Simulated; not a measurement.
# ScPb, a composed functional: a self-consistent calculation at fixed positions

Program: an electronic-structure code (development build), plane waves with its own PAW datasets. The cell is a known structure type with other elements put in, at an estimated volume, with no exact symmetry. It was generated, and needn't be a real material.

## Input

Lengths are in Å, energies in eV and positions fractional. Keys for the starting density, mixing and convergence are left out.

```yaml
crystal:
  lattice:
    - [3.72853033, -0.00597627, -0.02695424]
    - [-0.00597627, 3.75892524, 0.07582987]
    - [-0.02695424, 0.07582987, 3.69287654]
  atoms:
    - { symbol: Sc, position: [0.505015, 0.507513, 0.538722] }
    - { symbol: Pb, position: [0.003414, 0.03839, 0.952061] }
kpoints:
  mp_grid: { grid: [5, 5, 5], shift: [0.5, 0.0, 0.5] }
magnetization:
  spin_polarized: false
scf:
  occupations: { method: fermi_dirac, width: 0.0423 }
  lower_state_search: "off"
hamiltonian:
  pseudopotentials: { kind: paw }
  xc:
    exchange: { pbe: { weight: 1.0, kappa: 1.185, mu: 0.1394 } }
    correlation: pbe
basis:
  ecutwfc: 420
```

## Result

- Free energy: -13885.7602 eV per cell, -6942.8801 eV per atom (its zero depends on the PAW datasets)
- Energy extrapolated to zero smearing: -13885.7513 eV per cell
- Valence electrons: 25
- k-points at the start of the run: 63
- Spin: not polarised

Electrons near each atom are the smooth valence density's integral over a sphere (radii in Å: Sc 1.40, Pb 1.40). The spheres may overlap, only waves up to 11 Å⁻¹ are summed, and the values aren't ionic charges.

| Atom | Electrons |
|---|---|
| Sc 1 | 9.41 |
| Pb 2 | 12.14 |

Long-wave Fourier components of the smooth valence density, as its integral over the cell times exp(-iG·r), in electrons:

| h k l | d, Å | Re | Im |
|---|---|---|---|
| 0 1 0 | 3.757 | 1.51 | -1.86 |
| 1 0 0 | 3.728 | 1.76 | 0.04 |
| 0 0 1 | 3.690 | 1.55 | 4.49 |
| 0 1 1 | 2.688 | 12.0 | -1.24 |
| 1 -1 0 | 2.650 | 11.9 | 1.49 |
| 1 1 0 | 2.643 | 11.8 | -2.11 |
| 1 0 -1 | 2.642 | 11.6 | -0.86 |
| 1 0 1 | 2.604 | 11.4 | 0.24 |
| 0 1 -1 | 2.581 | 10.7 | -2.14 |
| 1 -1 -1 | 2.193 | 0.46 | -1.58 |
| 1 1 1 | 2.167 | 0.51 | 1.62 |
| 1 1 -1 | 2.130 | -0.46 | -3.22 |
| 1 -1 1 | 2.114 | -0.32 | 3.29 |
| 0 2 0 | 1.878 | 7.08 | -2.10 |

This state isn't known to be the ground state.
